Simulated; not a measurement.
# Y2V2O8, a composed functional: a self-consistent calculation at fixed positions

Program: an electronic-structure code (development build), plane waves with its own PAW datasets. The cell is disordered. It was generated, and needn't be a real material.

## Input

Lengths are in Å, energies in eV and positions fractional. Keys for the starting density, mixing and convergence are left out.

```yaml
crystal:
  lattice:
    - [4.919021, -0.81377, -1.223169]
    - [-0.475485, 6.433154, 0.201085]
    - [3.344336, -0.711575, 4.493018]
  atoms:
    - { symbol: "Y", position: [0.294901, 0.081882, 0.36384] }
    - { symbol: "Y", position: [0.798648, 0.4537, 0.515375] }
    - { symbol: V, position: [0.096028, 0.425443, 0.906387] }
    - { symbol: V, position: [0.822266, 0.957899, 0.900553] }
    - { symbol: O, position: [0.405066, 0.986558, 0.757785] }
    - { symbol: O, position: [0.742345, 0.98387, 0.495822] }
    - { symbol: O, position: [0.513294, 0.355733, 0.987716] }
    - { symbol: O, position: [0.347169, 0.479723, 0.293618] }
    - { symbol: O, position: [0.369526, 0.688228, 0.105509] }
    - { symbol: O, position: [0.947436, 0.734668, 0.164418] }
    - { symbol: O, position: [0.464363, 0.723634, 0.744154] }
    - { symbol: O, position: [0.583441, 0.777592, 0.298907] }
kpoints:
  mp_grid: { grid: [4, 3, 4], shift: [0.5, 0.5, 0.0] }
magnetization:
  spin_polarized: false
scf:
  occupations: { method: cold, width: 0.0503 }
  lower_state_search: "off"
hamiltonian:
  pseudopotentials: { kind: paw }
  xc: { exchange: r2scan, correlation: pbe }
basis:
  ecutwfc: 500
```

## Result

- Free energy: -18075.6164 eV per cell, -1506.3014 eV per atom (its zero depends on the PAW datasets)
- Energy extrapolated to zero smearing: -18075.6155 eV per cell
- Valence electrons: 96
- k-points at the start of the run: 24
- Spin: not polarised

Electrons near each atom are the smooth valence density's integral over a sphere (radii in Å: Y 1.40, V 1.40, O 0.95). The spheres may overlap, only waves up to 11 Å⁻¹ are summed, and the values aren't ionic charges.

| Atom | Electrons |
|---|---|
| Y 1 | 8.65 |
| Y 2 | 8.64 |
| V 3 | 11.60 |
| V 4 | 11.55 |
| O 5 | 5.39 |
| O 6 | 5.46 |
| O 7 | 5.46 |
| O 8 | 5.46 |
| O 9 | 5.44 |
| O 10 | 5.44 |
| O 11 | 5.46 |
| O 12 | 5.41 |

Long-wave Fourier components of the smooth valence density, as its integral over the cell times exp(-iG·r), in electrons:

| h k l | d, Å | Re | Im |
|---|---|---|---|
| 0 1 0 | 6.261 | -0.42 | 8.53 |
| 0 0 1 | 5.171 | 8.55 | -0.08 |
| 1 0 0 | 4.618 | -7.80 | 1.08 |
| 1 0 1 | 4.360 | 0.39 | -1.89 |
| 1 -1 0 | 4.124 | 2.07 | 15.3 |
| 0 1 -1 | 4.103 | -10.4 | -2.14 |
| 1 -1 1 | 4.049 | -5.28 | 2.65 |
| 0 1 1 | 3.881 | -0.55 | 7.51 |
| 1 1 0 | 3.410 | -9.09 | 3.87 |
| 1 1 1 | 3.241 | 5.41 | 13.2 |
| 0 2 0 | 3.131 | 15.6 | 12.5 |
| 1 0 -1 | 2.936 | 9.49 | -7.99 |
| 1 -2 1 | 2.882 | -2.13 | -0.37 |
| 1 -2 0 | 2.866 | 17.1 | -1.95 |

This state isn't known to be the ground state.
